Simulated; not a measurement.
# Nb4Se8Ho, a composed functional +U: a self-consistent calculation at fixed positions

Program: an electronic-structure code (development build), plane waves with its own PAW datasets. The cell is a known structure type with other elements put in, at an estimated volume. It was generated, and needn't be a real material.

## Input

Lengths are in Å, energies in eV and positions fractional. Keys for the starting density, mixing and convergence are left out.

```yaml
crystal:
  lattice:
    - [0.0, 5.275305, 5.275305]
    - [5.275305, 0.0, 5.275305]
    - [5.275305, 5.275305, 0.0]
  atoms:
    - { symbol: Nb, position: [0.3969, 0.3969, 0.3969] }
    - { symbol: Nb, position: [0.8093, 0.3969, 0.3969] }
    - { symbol: Nb, position: [0.3969, 0.3969, 0.8093] }
    - { symbol: Nb, position: [0.3969, 0.8093, 0.3969] }
    - { symbol: Se, position: [0.6357, 0.6357, 0.6357] }
    - { symbol: Se, position: [0.0929, 0.6357, 0.6357] }
    - { symbol: Se, position: [0.6357, 0.6357, 0.0929] }
    - { symbol: Se, position: [0.6357, 0.0929, 0.6357] }
    - { symbol: Se, position: [0.1344, 0.1344, 0.1344] }
    - { symbol: Se, position: [0.5968, 0.1344, 0.1344] }
    - { symbol: Se, position: [0.1344, 0.1344, 0.5968] }
    - { symbol: Se, position: [0.1344, 0.5968, 0.1344] }
    - { symbol: Ho, position: [0.0, 0.0, 0.0] }
kpoints:
  mp_grid: { grid: [3, 3, 3], shift: [0.0, 0.0, 0.0] }
magnetization:
  spin_polarized: false
scf:
  occupations: { method: methfessel_paxton, width: 0.0679 }
hamiltonian:
  pseudopotentials: { kind: paw }
  xc: { exchange: slater, correlation: vwn5 }
  hubbard:
    projectors: atomic
    sites:
      - { species: Ho, l: f, u_eff: 4.83 }
      - { species: Nb, l: d, u_eff: 3.06 }
basis:
  ecutwfc: 420
```

## Result

- Free energy: -71933.1861 eV per cell, -5533.3220 eV per atom (its zero depends on the PAW datasets)
- Energy extrapolated to zero smearing: -71933.1840 eV per cell
- Valence electrons: 201
- k-points at the start of the run: 14 (the crystal's symmetry wasn't imposed)
- Spin: not polarised

Electrons near each atom are the smooth valence density's integral over a sphere (radii in Å: Nb 1.40, Se 1.40, Ho 1.40). The spheres may overlap, only waves up to 11 Å⁻¹ are summed, and the values aren't ionic charges.

| Atom | Electrons |
|---|---|
| Nb 1 | 11.32 |
| Nb 2 | 11.32 |
| Nb 3 | 11.32 |
| Nb 4 | 11.32 |
| Se 5 | 15.15 |
| Se 6 | 15.15 |
| Se 7 | 15.15 |
| Se 8 | 15.15 |
| Se 9 | 15.22 |
| Se 10 | 15.22 |
| Se 11 | 15.22 |
| Se 12 | 15.22 |
| Ho 13 | 19.43 |

Eigenvalues of the Hubbard occupation matrices (for one spin):

- Nb 1 4d: 0.56 0.59 0.59 0.60 0.60
- Nb 2 4d: 0.56 0.59 0.59 0.60 0.60
- Nb 3 4d: 0.56 0.59 0.59 0.60 0.60
- Nb 4 4d: 0.56 0.59 0.59 0.60 0.60
- Ho 13 4f: 0.02 0.21 1.00 1.00 1.00 1.00 1.00

Long-wave Fourier components of the smooth valence density, as its integral over the cell times exp(-iG·r), in electrons:

| h k l | d, Å | Re | Im |
|---|---|---|---|
| 0 0 1 | 6.091 | -3.11 | -9.05 |
| 0 1 0 | 6.091 | -3.11 | -9.05 |
| 1 0 0 | 6.091 | -3.11 | -9.05 |
| 1 1 1 | 6.091 | -3.11 | 9.04 |
| 0 1 1 | 5.275 | 14.9 | 0.00 |
| 1 0 1 | 5.275 | 14.9 | 0.00 |
| 1 1 0 | 5.275 | 14.9 | 0.00 |
| 0 1 -1 | 3.730 | 19.5 | 0.00 |
| 1 0 -1 | 3.730 | 19.5 | 0.00 |
| 1 1 2 | 3.730 | 19.5 | -0.01 |
| 1 -1 0 | 3.730 | 19.5 | 0.00 |
| 1 2 1 | 3.730 | 19.5 | -0.01 |
| 2 1 1 | 3.730 | 19.5 | -0.01 |
| 0 1 2 | 3.181 | 20.6 | -10.1 |

This state isn't known to be the ground state.
